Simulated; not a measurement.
# CuCd2P2O8Si, r2SCAN: a self-consistent calculation at fixed positions

Program: an electronic-structure code (development build), plane waves with its own PAW datasets. The cell is a crystal's, with a point defect. It was generated, and needn't be a real material.

## Input

Lengths are in Å, energies in eV and positions fractional. Keys for the starting density, mixing and convergence are left out.

```yaml
crystal:
  lattice:
    - [4.883064, -0.120074, 0.011694]
    - [1.818183, 5.412456, 0.019426]
    - [0.40899, 1.865492, 6.666389]
  atoms:
    - { symbol: Cu, position: [0.976769, 0.996567, 0.973383], spin: 1.0 }
    - { symbol: Cd, position: [0.290548, 0.300552, 0.314657] }
    - { symbol: Cd, position: [0.706713, 0.698682, 0.723652] }
    - { symbol: P, position: [0.379051, 0.330692, 0.784935] }
    - { symbol: P, position: [0.602135, 0.672634, 0.227277] }
    - { symbol: O, position: [0.783045, 0.391586, 0.326544] }
    - { symbol: O, position: [0.209486, 0.630105, 0.665683] }
    - { symbol: O, position: [0.299952, 0.673073, 0.170424] }
    - { symbol: O, position: [0.689735, 0.278122, 0.864205] }
    - { symbol: O, position: [0.242693, 0.190937, 0.990612] }
    - { symbol: O, position: [0.805193, 0.759643, 0.994388] }
    - { symbol: O, position: [0.413194, 0.089689, 0.687096] }
    - { symbol: O, position: [0.641643, 0.865745, 0.354664] }
    - { symbol: Si, position: [0.893115, 0.054088, 0.380133] }
kpoints:
  mp_grid: { grid: [4, 4, 3], shift: [0.0, 0.0, 0.0] }
magnetization:
  spin_polarized: true
scf:
  occupations: { method: fermi_dirac, width: 0.0378 }
hamiltonian:
  pseudopotentials: { kind: paw }
  xc: r2scan
basis:
  ecutwfc: 500
```

## Result

- Free energy: -29869.8251 eV per cell, -2133.5589 eV per atom (its zero depends on the PAW datasets)
- Energy extrapolated to zero smearing: -29869.8199 eV per cell
- Valence electrons: 121
- k-points at the start of the run: 26
- Spin: collinear
- Total spin moment of the cell: about -0.8 μB

Electrons near each atom are the smooth valence density's integral over a sphere (radii in Å: Cu 1.40, Cd 1.40, P 1.39, O 0.95, Si 1.40). The spheres may overlap, only waves up to 11 Å⁻¹ are summed, and the values aren't ionic charges. The spin moments are the program's own, from other spheres that don't overlap.

| Atom | Electrons | Spin moment, μB |
|---|---|---|
| Cu 1 | 19.50 | 0.14 |
| Cd 2 | 18.71 | -0.02 |
| Cd 3 | 18.68 | -0.01 |
| P 4 | 8.14 | 0.00 |
| P 5 | 7.87 | -0.01 |
| O 6 | 5.98 | -0.03 |
| O 7 | 5.71 | -0.01 |
| O 8 | 5.89 | -0.01 |
| O 9 | 5.94 | 0.01 |
| O 10 | 5.82 | -0.01 |
| O 11 | 5.77 | 0.00 |
| O 12 | 5.77 | -0.05 |
| O 13 | 5.84 | -0.03 |
| Si 14 | 3.75 | -0.09 |

Long-wave Fourier components of the smooth valence density, as its integral over the cell times exp(-iG·r), in electrons:

| h k l | d, Å | Re | Im |
|---|---|---|---|
| 0 0 1 | 6.660 | 13.4 | 2.75 |
| 0 1 0 | 5.247 | 4.91 | 1.00 |
| 0 1 1 | 4.811 | -0.16 | 6.07 |
| 1 0 0 | 4.665 | -1.79 | 4.22 |
| 1 1 0 | 4.137 | -14.3 | 4.92 |
| 1 0 -1 | 3.875 | 37.3 | 4.23 |
| 1 1 1 | 3.857 | 24.1 | 0.39 |
| 1 0 1 | 3.769 | -0.05 | 4.23 |
| 0 1 -1 | 3.663 | 33.4 | -2.98 |
| 0 0 2 | 3.330 | -15.5 | 14.6 |
| 1 1 -1 | 3.249 | 15.0 | 1.81 |
| 0 1 2 | 3.241 | 50.3 | 1.68 |
| 1 -1 0 | 3.070 | 38.2 | 0.74 |
| 1 -1 -1 | 3.000 | 4.87 | -3.02 |

This state isn't known to be the ground state.
